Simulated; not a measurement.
# Re2Co2AlC, HSE06: a self-consistent calculation at fixed positions

Program: an electronic-structure code (development build), plane waves with its own PAW datasets. The cell is a known structure type with other elements put in, at an estimated volume. It was generated, and needn't be a real material.

## Input

Lengths are in Å, energies in eV and positions fractional. Keys for the starting density, mixing and convergence are left out.

```yaml
crystal:
  lattice:
    - [-1.809818, 2.687426, 3.865118]
    - [3.619636, 0.0, 0.0]
    - [1.809818, 2.687426, -3.865118]
  atoms:
    - { symbol: Re, position: [0.19023, 0.69023, 0.80977] }
    - { symbol: Re, position: [0.80977, 0.30977, 0.19023] }
    - { symbol: Co, position: [0.292, 0.0, 0.292] }
    - { symbol: Co, position: [0.708, 0.0, 0.708] }
    - { symbol: Al, position: [0.5, 0.5, 0.5] }
    - { symbol: C, position: [0.0, 0.0, 0.0] }
kpoints:
  mp_grid: { grid: [2, 3, 2], shift: [0, 0, 0] }
magnetization:
  spin_polarized: false
scf:
  occupations: { method: methfessel_paxton, width: 0.016 }
hamiltonian:
  pseudopotentials: { kind: paw }
  xc: hse06
basis:
  ecutwfc: 420
```

## Result

The hybrid ran on the mesh above. Its free energy and density were then corrected to a 4×6×4 mesh, by adding the change that a PBE run showed between the two meshes.

- Free energy: -32768.6798 eV per cell, -5461.4466 eV per atom (its zero depends on the PAW datasets)
- Valence electrons: 71
- k-points at the start of the run: 6
- Spin: not polarised

Electrons near each atom are the smooth valence density's integral over a sphere (radii in Å: Re 1.40, Co 1.39, Al 1.40, C 1.06). The spheres may overlap, only waves up to 11 Å⁻¹ are summed, and the values aren't ionic charges.

| Atom | Electrons |
|---|---|
| Re 1 | 13.32 |
| Re 2 | 13.32 |
| Co 3 | 18.36 |
| Co 4 | 18.36 |
| Al 5 | 3.28 |
| C 6 | 4.81 |

Long-wave Fourier components of the smooth valence density, as its integral over the cell times exp(-iG·r), in electrons:

| h k l | d, Å | Re | Im |
|---|---|---|---|
| 0 0 1 | 4.413 | 2.04 | 0.00 |
| 1 0 0 | 4.413 | 2.04 | 0.00 |
| 1 0 -1 | 3.865 | 17.3 | 0.00 |
| 0 1 0 | 3.278 | 21.7 | 0.00 |
| 1 -1 -1 | 3.278 | 21.7 | 0.00 |
| 0 1 1 | 3.002 | -20.0 | 0.00 |
| 1 -1 0 | 3.002 | -20.0 | 0.00 |
| 1 0 1 | 2.687 | -4.25 | 0.00 |
| 0 1 -1 | 2.371 | 4.78 | 0.00 |
| 1 1 0 | 2.371 | 4.78 | 0.00 |
| 1 -1 -2 | 2.371 | 4.75 | 0.00 |
| 2 -1 -1 | 2.371 | 4.75 | 0.00 |
| 1 0 -2 | 2.324 | -14.6 | 0.00 |
| 2 0 -1 | 2.324 | -14.6 | 0.00 |

This state isn't known to be the ground state.
